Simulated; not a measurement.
# H4Na2Fe2, PBE: a self-consistent calculation at fixed positions

Program: an electronic-structure code (development build), plane waves with its own PAW datasets. The cell is a known structure type with other elements put in, then strained and with its atoms displaced. It was generated, and needn't be a real material.

## Input

Lengths are in Å, energies in eV and positions fractional. Keys for the starting density, mixing and convergence are left out.

```yaml
crystal:
  lattice:
    - [5.132036, -0.024465, 0.005924]
    - [-0.652636, 5.014422, -0.0514]
    - [0.003567, -0.030819, 3.057794]
  atoms:
    - { symbol: H, position: [0.97477, 0.021701, 0.981296] }
    - { symbol: Na, position: [0.259992, 0.243625, 0.474441] }
    - { symbol: Na, position: [0.718089, 0.764175, 0.532262] }
    - { symbol: H, position: [0.491216, 0.010501, 0.992714] }
    - { symbol: H, position: [0.00616, 0.478656, 0.474204] }
    - { symbol: H, position: [0.520389, 0.512868, 0.999923] }
    - { symbol: Fe, position: [0.211024, 0.730452, 0.997188] }
    - { symbol: Fe, position: [0.796442, 0.267645, 0.990818] }
kpoints:
  mp_grid: { grid: [4, 4, 6], shift: [0.0, 0.5, 0.0] }
magnetization:
  spin_polarized: false
scf:
  occupations: { method: fermi_dirac }
  lower_state_search: "off"
hamiltonian:
  pseudopotentials: { kind: paw }
  xc: pbe
basis:
  ecutwfc: 420
```

## Result

- Free energy: -11993.4227 eV per cell, -1499.1778 eV per atom (its zero depends on the PAW datasets)
- Energy extrapolated to zero smearing: -11993.2216 eV per cell
- Valence electrons: 54
- k-points at the start of the run: 48
- Spin: not polarised

Electrons near each atom are the smooth valence density's integral over a sphere (radii in Å: H 0.66, Na 1.40, Fe 1.40). The spheres may overlap, only waves up to 11 Å⁻¹ are summed, and the values aren't ionic charges.

| Atom | Electrons |
|---|---|
| H 1 | 0.69 |
| Na 2 | 8.56 |
| Na 3 | 8.53 |
| H 4 | 0.65 |
| H 5 | 0.61 |
| H 6 | 0.63 |
| Fe 7 | 15.29 |
| Fe 8 | 15.50 |

Long-wave Fourier components of the smooth valence density, as its integral over the cell times exp(-iG·r), in electrons:

| h k l | d, Å | Re | Im |
|---|---|---|---|
| 1 0 0 | 5.086 | 5.36 | -0.14 |
| 0 1 0 | 5.011 | -2.23 | -0.29 |
| 1 -1 0 | 3.835 | -11.2 | 2.37 |
| 1 1 0 | 3.352 | 8.56 | -1.24 |
| 0 0 1 | 3.057 | 11.3 | 1.15 |
| 0 1 -1 | 2.634 | -0.21 | -0.13 |
| 1 0 -1 | 2.621 | 8.63 | 0.20 |
| 1 0 1 | 2.620 | 3.32 | 0.15 |
| 0 1 1 | 2.587 | -3.89 | 0.23 |
| 2 0 0 | 2.543 | -27.1 | -0.71 |
| 0 2 0 | 2.505 | -29.6 | 0.13 |
| 1 -1 1 | 2.409 | -30.4 | -0.88 |
| 2 -1 0 | 2.401 | -11.9 | 0.44 |
| 1 -2 0 | 2.377 | 2.28 | 0.40 |

This state isn't known to be the ground state.
